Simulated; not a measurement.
# O3BaZr, r2SCAN: a self-consistent calculation at fixed positions

Program: an electronic-structure code (development build), plane waves with its own PAW datasets. The cell matches entry 1532743 of the Crystallography Open Database, at 0.980 times its volume per atom.

## Input

Lengths are in Å, energies in eV and positions fractional. Keys for the starting density, mixing and convergence are left out.

```yaml
crystal:
  lattice:
    - [4.16267673, 0.0, 0.0]
    - [0.0, 4.16267673, 0.0]
    - [0.0, 0.0, 4.16267673]
  atoms:
    - { symbol: O, position: [0.0, 0.5, 0.5] }
    - { symbol: O, position: [0.5, 0.0, 0.5] }
    - { symbol: O, position: [0.5, 0.5, 0.0] }
    - { symbol: Ba, position: [0.0, 0.0, 0.0] }
    - { symbol: Zr, position: [0.5, 0.5, 0.5] }
kpoints:
  mp_grid: { grid: [4, 4, 4], shift: [0.0, 0.0, 0.0] }
magnetization:
  spin_polarized: false
scf:
  occupations: { method: tetrahedron }
  lower_state_search: "off"
hamiltonian:
  pseudopotentials: { kind: paw }
  xc: r2scan
basis:
  ecutwfc: 500
```

## Result

- Free energy: -11875.3788 eV per cell, -2375.0758 eV per atom (its zero depends on the PAW datasets)
- Valence electrons: 40
- k-points at the start of the run: 10
- Spin: not polarised

Electrons near each atom are the smooth valence density's integral over a sphere (radii in Å: O 0.95, Ba 1.40, Zr 1.40). The spheres may overlap, only waves up to 11 Å⁻¹ are summed, and the values aren't ionic charges.

| Atom | Electrons |
|---|---|
| O 1 | 5.78 |
| O 2 | 5.78 |
| O 3 | 5.78 |
| Ba 4 | 7.38 |
| Zr 5 | 10.48 |

Long-wave Fourier components of the smooth valence density, as its integral over the cell times exp(-iG·r), in electrons:

| h k l | d, Å | Re | Im |
|---|---|---|---|
| 0 0 1 | 4.163 | -7.71 | 0.00 |
| 0 1 0 | 4.163 | -7.71 | 0.00 |
| 1 0 0 | 4.163 | -7.71 | 0.00 |
| 0 1 1 | 2.943 | 4.49 | 0.00 |
| 0 1 -1 | 2.943 | 4.49 | 0.00 |
| 1 0 1 | 2.943 | 4.49 | 0.00 |
| 1 0 -1 | 2.943 | 4.49 | 0.00 |
| 1 1 0 | 2.943 | 4.49 | 0.00 |
| 1 -1 0 | 2.943 | 4.49 | 0.00 |
| 1 1 1 | 2.403 | 9.11 | 0.00 |
| 1 1 -1 | 2.403 | 9.11 | 0.00 |
| 1 -1 1 | 2.403 | 9.11 | 0.00 |
| 1 -1 -1 | 2.403 | 9.11 | 0.00 |
| 0 0 2 | 2.081 | 14.3 | 0.00 |

This state isn't known to be the ground state.
